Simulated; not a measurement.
# Li4Au2Tl2H4PtNa2, LDA: a self-consistent calculation at fixed positions

Program: an electronic-structure code (development build), plane waves with its own PAW datasets. The cell is a stack of two films. It was generated, and needn't be a real material.

## Input

Lengths are in Å, energies in eV and positions fractional. Keys for the starting density, mixing and convergence are left out.

```yaml
crystal:
  lattice:
    - [4.912811, 0.064422, 0.062901]
    - [-2.282692, 4.356904, -0.040206]
    - [0.152247, -0.028237, 11.914845]
  atoms:
    - { symbol: Li, position: [0.598968, 0.457572, 0.183849] }
    - { symbol: Li, position: [0.239376, 0.80385, 0.482629] }
    - { symbol: Au, position: [0.244703, 0.765967, 0.033038] }
    - { symbol: Au, position: [0.883419, 0.126819, 0.329179] }
    - { symbol: Li, position: [0.241938, 0.797738, 0.257644] }
    - { symbol: Li, position: [0.929028, 0.120746, 0.530311] }
    - { symbol: Tl, position: [0.948383, 0.122655, 0.116519] }
    - { symbol: Tl, position: [0.570881, 0.413925, 0.39942] }
    - { symbol: H, position: [0.743456, 0.559311, 0.882346] }
    - { symbol: H, position: [0.543779, 0.656405, 0.71289] }
    - { symbol: H, position: [0.143446, 0.293548, 0.712553] }
    - { symbol: H, position: [0.340095, 0.132248, 0.865348] }
    - { symbol: Pt, position: [0.451992, 0.458192, 0.800768] }
    - { symbol: Na, position: [0.75294, 0.088646, 0.891651] }
    - { symbol: Na, position: [0.136896, 0.795147, 0.698239] }
kpoints:
  mp_grid: { grid: [4, 4, 2], shift: [0.0, 0.0, 0.5] }
magnetization:
  spin_polarized: false
scf:
  occupations: { method: gaussian, width: 0.0134 }
  lower_state_search: "off"
hamiltonian:
  pseudopotentials: { kind: paw }
  xc: lda
basis:
  ecutwfc: 420
```

## Result

- Free energy: -64071.1816 eV per cell, -4271.4121 eV per atom (its zero depends on the PAW datasets)
- Energy extrapolated to zero smearing: -64071.1813 eV per cell
- Valence electrons: 116
- k-points at the start of the run: 16
- Spin: not polarised

Electrons near each atom are the smooth valence density's integral over a sphere (radii in Å: Li 1.40, Au 1.40, Tl 1.40, H 0.66, Pt 1.40, Na 1.40). The spheres may overlap, only waves up to 11 Å⁻¹ are summed, and the values aren't ionic charges.

| Atom | Electrons |
|---|---|
| Li 1 | 2.59 |
| Li 2 | 2.52 |
| Au 3 | 17.73 |
| Au 4 | 17.95 |
| Li 5 | 2.62 |
| Li 6 | 2.65 |
| Tl 7 | 11.41 |
| Tl 8 | 11.39 |
| H 9 | 0.68 |
| H 10 | 0.95 |
| H 11 | 0.64 |
| H 12 | 0.69 |
| Pt 13 | 17.56 |
| Na 14 | 8.39 |
| Na 15 | 8.28 |

Long-wave Fourier components of the smooth valence density, as its integral over the cell times exp(-iG·r), in electrons:

| h k l | d, Å | Re | Im |
|---|---|---|---|
| 0 0 1 | 11.912 | 14.3 | -7.21 |
| 0 0 2 | 5.956 | -7.92 | 18.4 |
| 0 1 0 | 4.386 | 5.49 | -5.98 |
| 1 0 0 | 4.381 | 3.24 | -2.65 |
| 1 -1 0 | 4.188 | 1.04 | 12.3 |
| 1 0 1 | 4.139 | 13.0 | -28.8 |
| 0 1 -1 | 4.123 | 16.4 | 25.8 |
| 0 1 1 | 4.109 | -6.88 | -4.05 |
| 1 0 -1 | 4.085 | -13.3 | 5.45 |
| 1 -1 1 | 3.982 | 0.97 | 13.1 |
| 0 0 3 | 3.971 | 9.72 | -25.2 |
| 1 -1 -1 | 3.921 | -22.2 | 1.12 |
| 1 0 2 | 3.564 | -17.7 | -22.4 |
| 0 1 -2 | 3.541 | -13.1 | 17.2 |

This state isn't known to be the ground state.
